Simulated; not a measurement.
# AgO, PBE: a self-consistent calculation at fixed positions

Program: an electronic-structure code (development build), plane waves with its own PAW datasets. The cell is a known structure type with other elements put in, at an estimated volume. It was generated, and needn't be a real material.

## Input

Lengths are in Å, energies in eV and positions fractional. Keys for the starting density, mixing and convergence are left out.

```yaml
crystal:
  lattice:
    - [3.108269, 0.0, 0.0]
    - [0.0, 3.108269, 0.0]
    - [0.0, 0.0, 3.108269]
  atoms:
    - { symbol: Ag, position: [0.0, 0.0, 0.0] }
    - { symbol: O, position: [0.5, 0.5, 0.5] }
kpoints:
  mp_grid: { grid: [6, 6, 6], shift: [0.5, 0.5, 0.5] }
magnetization:
  spin_polarized: false
scf:
  occupations: { method: fermi_dirac }
  lower_state_search: "off"
hamiltonian:
  pseudopotentials: { kind: paw }
  xc: pbe
basis:
  ecutwfc: 420
```

## Result

- Free energy: -8154.4917 eV per cell, -4077.2459 eV per atom (its zero depends on the PAW datasets)
- Energy extrapolated to zero smearing: -8154.4372 eV per cell
- Valence electrons: 25
- k-points at the start of the run: 10
- Spin: not polarised

Electrons near each atom are the smooth valence density's integral over a sphere (radii in Å: Ag 1.40, O 0.95). The spheres may overlap, only waves up to 11 Å⁻¹ are summed, and the values aren't ionic charges.

| Atom | Electrons |
|---|---|
| Ag 1 | 17.70 |
| O 2 | 5.29 |

Long-wave Fourier components of the smooth valence density, as its integral over the cell times exp(-iG·r), in electrons:

| h k l | d, Å | Re | Im |
|---|---|---|---|
| 0 0 1 | 3.108 | 8.41 | 0.00 |
| 0 1 0 | 3.108 | 8.41 | 0.00 |
| 1 0 0 | 3.108 | 8.41 | 0.00 |
| 0 1 1 | 2.198 | 12.8 | 0.00 |
| 0 1 -1 | 2.198 | 12.8 | 0.00 |
| 1 0 1 | 2.198 | 12.8 | 0.00 |
| 1 0 -1 | 2.198 | 12.8 | 0.00 |
| 1 1 0 | 2.198 | 12.8 | 0.00 |
| 1 -1 0 | 2.198 | 12.8 | 0.00 |
| 1 1 1 | 1.795 | 4.76 | 0.00 |
| 1 1 -1 | 1.795 | 4.76 | 0.00 |
| 1 -1 1 | 1.795 | 4.76 | 0.00 |
| 1 -1 -1 | 1.795 | 4.76 | 0.00 |
| 0 0 2 | 1.554 | 7.36 | 0.00 |

This state isn't known to be the ground state.
